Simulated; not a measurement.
# Lu2Cl2O2, a composed functional: a self-consistent calculation at fixed positions

Program: an electronic-structure code (development build), plane waves with its own PAW datasets. The cell is a known structure type with other elements put in, at an estimated volume. It was generated, and needn't be a real material.

## Input

Lengths are in Å, energies in eV and positions fractional. Keys for the starting density, mixing and convergence are left out.

```yaml
crystal:
  lattice:
    - [3.627312, 0.0, 0.0]
    - [0.0, 3.627312, 0.0]
    - [0.0, 0.0, 8.049346]
  atoms:
    - { symbol: Lu, position: [0.75, 0.75, 0.36724] }
    - { symbol: Lu, position: [0.25, 0.25, 0.63276] }
    - { symbol: Cl, position: [0.25, 0.25, 0.1718] }
    - { symbol: Cl, position: [0.75, 0.75, 0.8282] }
    - { symbol: O, position: [0.75, 0.25, 0.5] }
    - { symbol: O, position: [0.25, 0.75, 0.5] }
kpoints:
  mp_grid: { grid: [3, 3, 2], shift: [0, 0, 0] }
magnetization:
  spin_polarized: false
scf:
  occupations: { method: fermi_dirac }
hamiltonian:
  pseudopotentials: { kind: paw }
  xc:
    exchange: pbe
    correlation: pbe
    exx: { coeff: 0.321, omega: 0.16 }
basis:
  ecutwfc: 420
```

## Result

The hybrid ran on the mesh above. Its free energy and density were then corrected to a 5×5×3 mesh, by adding the change that a PBE run showed between the two meshes.

- Free energy: -32772.9952 eV per cell, -5462.1659 eV per atom (its zero depends on the PAW datasets)
- Valence electrons: 76
- k-points at the start of the run: 6
- Spin: not polarised

Electrons near each atom are the smooth valence density's integral over a sphere (radii in Å: Lu 1.40, Cl 1.28, O 0.95). The spheres may overlap, only waves up to 11 Å⁻¹ are summed, and the values aren't ionic charges.

| Atom | Electrons |
|---|---|
| Lu 1 | 23.24 |
| Lu 2 | 23.24 |
| Cl 3 | 6.25 |
| Cl 4 | 6.25 |
| O 5 | 5.95 |
| O 6 | 5.95 |

Long-wave Fourier components of the smooth valence density, as the integral over the cell of the density times exp(-iG·r), in electrons:

| h k l | d, Å | Re | Im |
|---|---|---|---|
| 0 0 1 | 8.049 | -36.9 | 0.00 |
| 0 0 2 | 4.025 | 1.49 | 0.00 |
| 0 1 1 | 3.307 | 19.7 | 0.00 |
| 0 1 -1 | 3.307 | -19.7 | 0.00 |
| 1 0 1 | 3.307 | 19.7 | 0.00 |
| 1 0 -1 | 3.307 | -19.7 | 0.00 |
| 0 1 2 | 2.695 | -37.1 | 0.00 |
| 0 1 -2 | 2.695 | 37.1 | 0.00 |
| 1 0 2 | 2.695 | -37.1 | 0.00 |
| 1 0 -2 | 2.695 | 37.1 | 0.00 |
| 0 0 3 | 2.683 | 11.6 | 0.00 |
| 1 1 0 | 2.565 | -28.3 | 0.00 |
| 1 -1 0 | 2.565 | 28.3 | 0.00 |
| 1 1 1 | 2.444 | 10.1 | 0.00 |

This state isn't known to be the ground state.
